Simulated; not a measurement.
# K2ScF6Na, RPBE: a self-consistent calculation at fixed positions

Program: an electronic-structure code (development build), plane waves with its own PAW datasets. The cell is strained, with displaced atoms. It was generated, and needn't be a real material.

## Input

Lengths are in Å, energies in eV and positions fractional. Keys for the starting density, mixing and convergence are left out.

```yaml
crystal:
  lattice:
    - [-0.018419, 4.371943, 4.350093]
    - [4.328908, -0.044826, 4.3765]
    - [4.290819, 4.36026, -0.006737]
  atoms:
    - { symbol: K, position: [0.263036, 0.243908, 0.244882] }
    - { symbol: K, position: [0.753156, 0.747191, 0.741953] }
    - { symbol: Sc, position: [0.001142, 0.000523, 0.99387] }
    - { symbol: F, position: [0.777589, 0.252371, 0.217424] }
    - { symbol: F, position: [0.236417, 0.754872, 0.234499] }
    - { symbol: F, position: [0.233373, 0.769578, 0.768312] }
    - { symbol: F, position: [0.776531, 0.228453, 0.759974] }
    - { symbol: F, position: [0.233472, 0.240762, 0.757067] }
    - { symbol: F, position: [0.760201, 0.777666, 0.222448] }
    - { symbol: Na, position: [0.497894, 0.496096, 0.499511] }
kpoints:
  mp_grid: { grid: [4, 4, 4], shift: [0.0, 0.0, 0.5] }
magnetization:
  spin_polarized: false
scf:
  occupations: { method: fermi_dirac, width: 0.1425 }
  lower_state_search: "off"
hamiltonian:
  pseudopotentials: { kind: paw }
  xc: rpbe
basis:
  ecutwfc: 420
```

## Result

- Free energy: -11592.3720 eV per cell, -1159.2372 eV per atom (its zero depends on the PAW datasets)
- Energy extrapolated to zero smearing: -11592.3720 eV per cell
- Valence electrons: 80
- k-points at the start of the run: 32
- Spin: not polarised

Electrons near each atom are the smooth valence density's integral over a sphere (radii in Å: K 1.40, Sc 1.40, F 0.96, Na 1.40). The spheres may overlap, only waves up to 11 Å⁻¹ are summed, and the values aren't ionic charges.

| Atom | Electrons |
|---|---|
| K 1 | 7.79 |
| K 2 | 7.79 |
| Sc 3 | 10.13 |
| F 4 | 6.73 |
| F 5 | 6.72 |
| F 6 | 6.74 |
| F 7 | 6.73 |
| F 8 | 6.73 |
| F 9 | 6.73 |
| Na 10 | 8.38 |

Long-wave Fourier components of the smooth valence density, as its integral over the cell times exp(-iG·r), in electrons:

| h k l | d, Å | Re | Im |
|---|---|---|---|
| 0 1 0 | 5.074 | 4.14 | -0.31 |
| 1 0 0 | 5.033 | 4.82 | -0.25 |
| 0 0 1 | 5.015 | 5.10 | 0.48 |
| 1 1 1 | 5.005 | 4.86 | -0.09 |
| 1 0 1 | 4.388 | 15.4 | 2.01 |
| 1 1 0 | 4.367 | 15.3 | -0.19 |
| 0 1 1 | 4.319 | 15.5 | 0.87 |
| 0 1 -1 | 3.107 | 12.7 | -0.59 |
| 1 -1 0 | 3.098 | 12.7 | 0.61 |
| 2 1 1 | 3.084 | 12.6 | -1.27 |
| 1 2 1 | 3.077 | 12.6 | 3.78 |
| 1 0 -1 | 3.064 | 12.8 | -0.48 |
| 1 1 2 | 3.058 | 12.6 | 2.00 |
| 1 -1 1 | 2.657 | -2.31 | 0.73 |

This state isn't known to be the ground state.
